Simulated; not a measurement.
# Mo2Si4, a composed functional: a self-consistent calculation at fixed positions

Program: an electronic-structure code (development build), plane waves with its own PAW datasets. The cell is strained, with displaced atoms. It was generated, and needn't be a real material.

## Input

Lengths are in Å, energies in eV and positions fractional. Keys for the starting density, mixing and convergence are left out.

```yaml
crystal:
  lattice:
    - [-1.654879, 1.65391, 4.143567]
    - [3.157249, -0.06272, -0.03655]
    - [-0.12544, 6.491151, -0.000387]
  atoms:
    - { symbol: Mo, position: [0.976125, 0.010683, 0.019938] }
    - { symbol: Mo, position: [0.985105, 0.959886, 0.49096] }
    - { symbol: Si, position: [0.606313, 0.316349, 0.838679] }
    - { symbol: Si, position: [0.717765, 0.365232, 0.335881] }
    - { symbol: Si, position: [0.348885, 0.691548, 0.666566] }
    - { symbol: Si, position: [0.34033, 0.612986, 0.178693] }
kpoints:
  mp_grid: { grid: [5, 6, 3], shift: [0.5, 0.0, 0.0] }
magnetization:
  spin_polarized: false
scf:
  occupations: { method: gaussian, width: 0.1063 }
  lower_state_search: "off"
hamiltonian:
  pseudopotentials: { kind: paw }
  xc:
    exchange: { pbe: { weight: 1.0, kappa: 0.667, mu: 0.178 } }
    correlation: pbesol
basis:
  ecutwfc: 420
```

## Result

- Free energy: -12390.3987 eV per cell, -2065.0664 eV per atom (its zero depends on the PAW datasets)
- Energy extrapolated to zero smearing: -12390.3953 eV per cell
- Valence electrons: 44
- k-points at the start of the run: 46
- Spin: not polarised

Electrons near each atom are the smooth valence density's integral over a sphere (radii in Å: Mo 1.40, Si 1.40). The spheres may overlap, only waves up to 11 Å⁻¹ are summed, and the values aren't ionic charges.

| Atom | Electrons |
|---|---|
| Mo 1 | 12.90 |
| Mo 2 | 13.01 |
| Si 3 | 3.65 |
| Si 4 | 4.02 |
| Si 5 | 3.60 |
| Si 6 | 3.73 |

Long-wave Fourier components of the smooth valence density, as its integral over the cell times exp(-iG·r), in electrons:

| h k l | d, Å | Re | Im |
|---|---|---|---|
| 0 0 1 | 6.039 | -0.23 | -2.35 |
| 1 0 1 | 4.193 | 0.13 | -2.69 |
| 1 0 0 | 4.125 | 15.7 | 2.38 |
| 0 0 2 | 3.019 | 13.1 | -0.88 |
| 1 0 2 | 3.018 | 13.5 | 1.11 |
| 1 -1 0 | 2.969 | 13.5 | 0.50 |
| 1 0 -1 | 2.942 | -0.88 | 2.19 |
| 0 1 0 | 2.925 | 12.6 | 1.31 |
| 1 -1 1 | 2.849 | 0.65 | 1.33 |
| 0 1 1 | 2.746 | 0.09 | -3.27 |
| 0 1 -1 | 2.532 | 0.16 | -1.46 |
| 1 -1 -1 | 2.512 | -0.20 | 3.47 |
| 1 -1 2 | 2.307 | 12.3 | -0.57 |
| 0 1 2 | 2.219 | 10.5 | 0.20 |

This state isn't known to be the ground state.
